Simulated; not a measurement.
# Rh3In3Tb3, PBE: a self-consistent calculation at fixed positions

Program: an electronic-structure code (development build), plane waves with its own PAW datasets. The cell is a known structure type with other elements put in, at an estimated volume. It was generated, and needn't be a real material.

## Input

Lengths are in Å, energies in eV and positions fractional. Keys for the starting density, mixing and convergence are left out.

```yaml
crystal:
  lattice:
    - [7.51176979, 0.0, 0.0]
    - [-3.75588489, 6.50538561, 0.0]
    - [0.0, 0.0, 3.94322874]
  atoms:
    - { symbol: Rh, position: [0.3333, 0.6667, 0.0] }
    - { symbol: Rh, position: [0.6667, 0.3333, 0.0] }
    - { symbol: Rh, position: [0.0, 0.0, 0.5] }
    - { symbol: In, position: [0.245, 0.0, 0.0] }
    - { symbol: In, position: [0.755, 0.755, 0.0] }
    - { symbol: In, position: [0.0, 0.245, 0.0] }
    - { symbol: Tb, position: [0.585, 0.0, 0.5] }
    - { symbol: Tb, position: [0.415, 0.415, 0.5] }
    - { symbol: Tb, position: [0.0, 0.585, 0.5] }
kpoints:
  mp_grid: { grid: [3, 3, 5], shift: [0.0, 0.0, 0.5] }
magnetization:
  spin_polarized: true
scf:
  occupations: { method: methfessel_paxton, width: 0.0406 }
hamiltonian:
  pseudopotentials: { kind: paw }
  xc: pbe
basis:
  ecutwfc: 420
```

## Result

- Free energy: -65839.6820 eV per cell, -7315.5202 eV per atom (its zero depends on the PAW datasets)
- Energy extrapolated to zero smearing: -65839.6816 eV per cell
- Valence electrons: 147
- k-points at the start of the run: 23 (the crystal's symmetry wasn't imposed)
- Spin: collinear
- Total spin moment of the cell: about -6.1 μB

Electrons near each atom are the smooth valence density's integral over a sphere (radii in Å: Rh 1.40, In 1.40, Tb 1.40). The spheres may overlap, only waves up to 11 Å⁻¹ are summed, and the values aren't ionic charges. The spin moments are the program's own, from other spheres that don't overlap.

| Atom | Electrons | Spin moment, μB |
|---|---|---|
| Rh 1 | 16.26 | -0.02 |
| Rh 2 | 16.26 | -0.02 |
| Rh 3 | 16.42 | -0.02 |
| In 4 | 11.64 | 0.00 |
| In 5 | 11.64 | 0.00 |
| In 6 | 11.64 | -0.01 |
| Tb 7 | 16.76 | -5.89 |
| Tb 8 | 16.76 | -5.89 |
| Tb 9 | 16.76 | 5.86 |

Long-wave Fourier components of the smooth valence density, as its integral over the cell times exp(-iG·r), in electrons:

| h k l | d, Å | Re | Im |
|---|---|---|---|
| 0 1 0 | 6.505 | 0.05 | 0.00 |
| 1 0 0 | 6.505 | 0.05 | 0.00 |
| 1 -1 0 | 6.505 | 0.04 | 0.00 |
| 0 0 1 | 3.943 | -0.56 | 0.00 |
| 1 1 0 | 3.756 | 12.8 | 8.00 |
| 1 -2 0 | 3.756 | 12.8 | 8.00 |
| 2 -1 0 | 3.756 | 12.8 | -8.00 |
| 0 1 1 | 3.372 | -5.72 | 0.00 |
| 0 1 -1 | 3.372 | -5.72 | 0.00 |
| 1 0 1 | 3.372 | -5.72 | 0.00 |
| 1 0 -1 | 3.372 | -5.72 | 0.00 |
| 1 -1 1 | 3.372 | -5.73 | 0.00 |
| 1 -1 -1 | 3.372 | -5.73 | 0.00 |
| 0 2 0 | 3.253 | 15.9 | 0.00 |

This state isn't known to be the ground state. An open f shell has many self-consistent states, and a run often ends in a higher one.
